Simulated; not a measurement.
# Sm4As4Te4, a composed functional: a self-consistent calculation at fixed positions

Program: an electronic-structure code (development build), plane waves with its own PAW datasets. The cell is strained, with displaced atoms. It was generated, and needn't be a real material.

## Input

Lengths are in Å, energies in eV and positions fractional. Keys for the starting density, mixing and convergence are left out.

```yaml
crystal:
  lattice:
    - [7.322178, -0.047025, -0.086806]
    - [-0.025198, 4.01257, 0.007555]
    - [-0.113845, 0.018491, 9.805081]
  atoms:
    - { symbol: Sm, position: [0.220394, 0.272426, 0.336955] }
    - { symbol: Sm, position: [0.274018, 0.774748, 0.827461] }
    - { symbol: Sm, position: [0.694554, 0.243631, 0.147744] }
    - { symbol: Sm, position: [0.76596, 0.755631, 0.652576] }
    - { symbol: As, position: [0.096032, 0.27755, 0.040722] }
    - { symbol: As, position: [0.408513, 0.807345, 0.533423] }
    - { symbol: As, position: [0.604422, 0.270466, 0.447331] }
    - { symbol: As, position: [0.901687, 0.73235, 0.972452] }
    - { symbol: Te, position: [0.081325, 0.249256, 0.647485] }
    - { symbol: Te, position: [0.418643, 0.738958, 0.147574] }
    - { symbol: Te, position: [0.592217, 0.237451, 0.83832] }
    - { symbol: Te, position: [0.916022, 0.742291, 0.349729] }
kpoints:
  mp_grid: { grid: [3, 5, 2], shift: [0.5, 0.0, 0.0] }
magnetization:
  spin_polarized: false
scf:
  occupations: { method: gaussian, width: 0.2756 }
  lower_state_search: "off"
hamiltonian:
  pseudopotentials: { kind: paw }
  xc:
    exchange: { pbe: { weight: 1.0, kappa: 0.568, mu: 0.1566 } }
    correlation: pbe
basis:
  ecutwfc: 420
```

## Result

- Free energy: -79631.2144 eV per cell, -6635.9345 eV per atom (its zero depends on the PAW datasets)
- Energy extrapolated to zero smearing: -79629.4599 eV per cell
- Valence electrons: 188
- k-points at the start of the run: 16
- Spin: not polarised

Electrons near each atom are the smooth valence density's integral over a sphere (radii in Å: Sm 1.40, As 1.40, Te 1.40). The spheres may overlap, only waves up to 11 Å⁻¹ are summed, and the values aren't ionic charges.

| Atom | Electrons |
|---|---|
| Sm 1 | 13.79 |
| Sm 2 | 13.77 |
| Sm 3 | 13.83 |
| Sm 4 | 13.80 |
| As 5 | 14.06 |
| As 6 | 14.07 |
| As 7 | 14.05 |
| As 8 | 14.06 |
| Te 9 | 14.24 |
| Te 10 | 14.29 |
| Te 11 | 14.26 |
| Te 12 | 14.21 |

Long-wave Fourier components of the smooth valence density, as its integral over the cell times exp(-iG·r), in electrons:

| h k l | d, Å | Re | Im |
|---|---|---|---|
| 0 0 1 | 9.803 | -0.91 | -1.53 |
| 1 0 0 | 7.320 | -2.42 | 1.63 |
| 1 0 -1 | 5.932 | 9.51 | -0.70 |
| 1 0 1 | 5.801 | 9.01 | 0.96 |
| 0 0 2 | 4.902 | 7.41 | -2.54 |
| 1 0 -2 | 4.118 | -1.12 | 2.75 |
| 1 0 2 | 4.029 | 6.95 | 4.06 |
| 0 1 0 | 4.012 | -0.10 | -0.59 |
| 0 1 1 | 3.718 | -13.1 | 5.54 |
| 0 1 -1 | 3.709 | 5.39 | -6.61 |
| 2 0 0 | 3.660 | -0.76 | -6.27 |
| 1 -1 0 | 3.537 | -5.45 | -2.11 |
| 1 1 0 | 3.500 | -6.07 | -0.91 |
| 2 0 -1 | 3.455 | -7.04 | 2.44 |

This state isn't known to be the ground state.
